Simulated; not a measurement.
# Sc2Ge2Rb2, PBE: a self-consistent calculation at fixed positions

Program: an electronic-structure code (development build), plane waves with its own PAW datasets. The cell is a known structure type with other elements put in, at an estimated volume. It was generated, and needn't be a real material.

## Input

Lengths are in Å, energies in eV and positions fractional. Keys for the starting density, mixing and convergence are left out.

```yaml
crystal:
  lattice:
    - [2.411296, 4.176486, 0.0]
    - [-2.411296, 4.176486, 0.0]
    - [0.0, 0.0, 7.663176]
  atoms:
    - { symbol: Sc, position: [0.0, 0.0, 0.0012] }
    - { symbol: Sc, position: [0.0, 0.0, 0.5012] }
    - { symbol: Ge, position: [0.3333, 0.3334, 0.298] }
    - { symbol: Ge, position: [0.6666, 0.6667, 0.798] }
    - { symbol: Rb, position: [0.3333, 0.3334, 0.7] }
    - { symbol: Rb, position: [0.6666, 0.6667, 0.2] }
kpoints:
  mp_grid: { grid: [4, 4, 3], shift: [0.0, 0.0, 0.0] }
magnetization:
  spin_polarized: false
scf:
  occupations: { method: gaussian, width: 0.0168 }
  lower_state_search: "off"
hamiltonian:
  pseudopotentials: { kind: paw }
  xc: pbe
basis:
  ecutwfc: 420
```

## Result

- Free energy: -19392.3278 eV per cell, -3232.0546 eV per atom (its zero depends on the PAW datasets)
- Energy extrapolated to zero smearing: -19392.3269 eV per cell
- Valence electrons: 68
- k-points at the start of the run: 17
- Spin: not polarised

Electrons near each atom are the smooth valence density's integral over a sphere (radii in Å: Sc 1.40, Ge 1.40, Rb 1.40). The spheres may overlap, only waves up to 11 Å⁻¹ are summed, and the values aren't ionic charges.

| Atom | Electrons |
|---|---|
| Sc 1 | 9.32 |
| Sc 2 | 9.32 |
| Ge 3 | 12.87 |
| Ge 4 | 12.87 |
| Rb 5 | 7.66 |
| Rb 6 | 7.66 |

Long-wave Fourier components of the smooth valence density, as its integral over the cell times exp(-iG·r), in electrons:

| h k l | d, Å | Re | Im |
|---|---|---|---|
| 0 1 0 | 4.176 | -1.47 | 0.01 |
| 1 0 0 | 4.176 | -1.47 | -0.01 |
| 1 1 0 | 4.176 | -1.46 | 0.00 |
| 0 0 2 | 3.832 | -12.0 | 6.08 |
| 0 1 1 | 3.667 | -9.35 | 8.29 |
| 0 1 -1 | 3.667 | 9.35 | 8.28 |
| 1 0 1 | 3.667 | -9.35 | 8.28 |
| 1 0 -1 | 3.667 | 9.35 | 8.29 |
| 1 1 1 | 3.667 | 9.35 | -8.29 |
| 1 1 -1 | 3.667 | -9.35 | -8.29 |
| 0 1 2 | 2.823 | 22.5 | -3.13 |
| 0 1 -2 | 2.823 | 22.5 | 3.12 |
| 1 0 2 | 2.823 | 22.5 | -3.12 |
| 1 0 -2 | 2.823 | 22.5 | 3.13 |

This state isn't known to be the ground state.
